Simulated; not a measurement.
# NH3, r2SCAN: a self-consistent calculation at fixed positions

Program: an electronic-structure code (development build), plane waves with its own PAW datasets. The system is an isolated atom, molecule or cluster in a periodic box.

## Input

Lengths are in Å, energies in eV and positions fractional. Keys for the starting density, mixing and convergence are left out.

```yaml
crystal:
  lattice:
    - [10.288109, 0.0, 0.0]
    - [0.0, 9.618473, 0.0]
    - [0.0, 0.0, 10.13198]
  atoms:
    - { symbol: "N", position: [0.530218103, 0.541983643, 0.477443833] }
    - { symbol: H, position: [0.560949974, 0.528701416, 0.565196739] }
    - { symbol: H, position: [0.571795166, 0.458016357, 0.434803261] }
    - { symbol: H, position: [0.428204834, 0.522659103, 0.48492905] }
kpoints:
  mp_grid: { grid: [1, 1, 1], shift: [0.0, 0.0, 0.0] }
magnetization:
  spin_polarized: false
scf:
  occupations: { method: fixed }
  lower_state_search: "off"
hamiltonian:
  pseudopotentials: { kind: paw }
  xc: r2scan
basis:
  ecutwfc: 500
```

## Result

- Free energy: -433.4494 eV per cell, -108.3623 eV per atom (its zero depends on the PAW datasets)
- Valence electrons: 8
- k-points at the start of the run: 1
- Spin: not polarised

Electrons near each atom are the smooth valence density's integral over a sphere (radii in Å: N 1.02, H 0.66). The spheres may overlap, only waves up to 11 Å⁻¹ are summed, and the values aren't ionic charges.

| Atom | Electrons |
|---|---|
| N 1 | 5.48 |
| H 2 | 1.11 |
| H 3 | 0.98 |
| H 4 | 0.88 |

Long-wave Fourier components of the smooth valence density, as its integral over the cell times exp(-iG·r), in electrons:

| h k l | d, Å | Re | Im |
|---|---|---|---|
| 1 0 0 | 10.288 | -7.40 | 1.31 |
| 0 0 1 | 10.132 | -7.50 | -0.85 |
| 0 1 0 | 9.618 | -7.38 | 1.48 |
| 1 0 1 | 7.219 | 7.09 | -0.41 |
| 1 0 -1 | 7.219 | 6.81 | -1.99 |
| 1 1 0 | 7.026 | 6.62 | -2.58 |
| 1 -1 0 | 7.026 | 7.04 | 0.19 |
| 0 1 1 | 6.976 | 7.04 | -0.63 |
| 0 1 -1 | 6.976 | 6.81 | -2.17 |
| 1 1 1 | 5.774 | -6.46 | 1.70 |
| 1 1 -1 | 5.774 | -5.99 | 3.14 |
| 1 -1 1 | 5.774 | -6.63 | -0.92 |
| 1 -1 -1 | 5.774 | -6.61 | 0.49 |
| 2 0 0 | 5.144 | 5.86 | -2.27 |

This state isn't known to be the ground state.
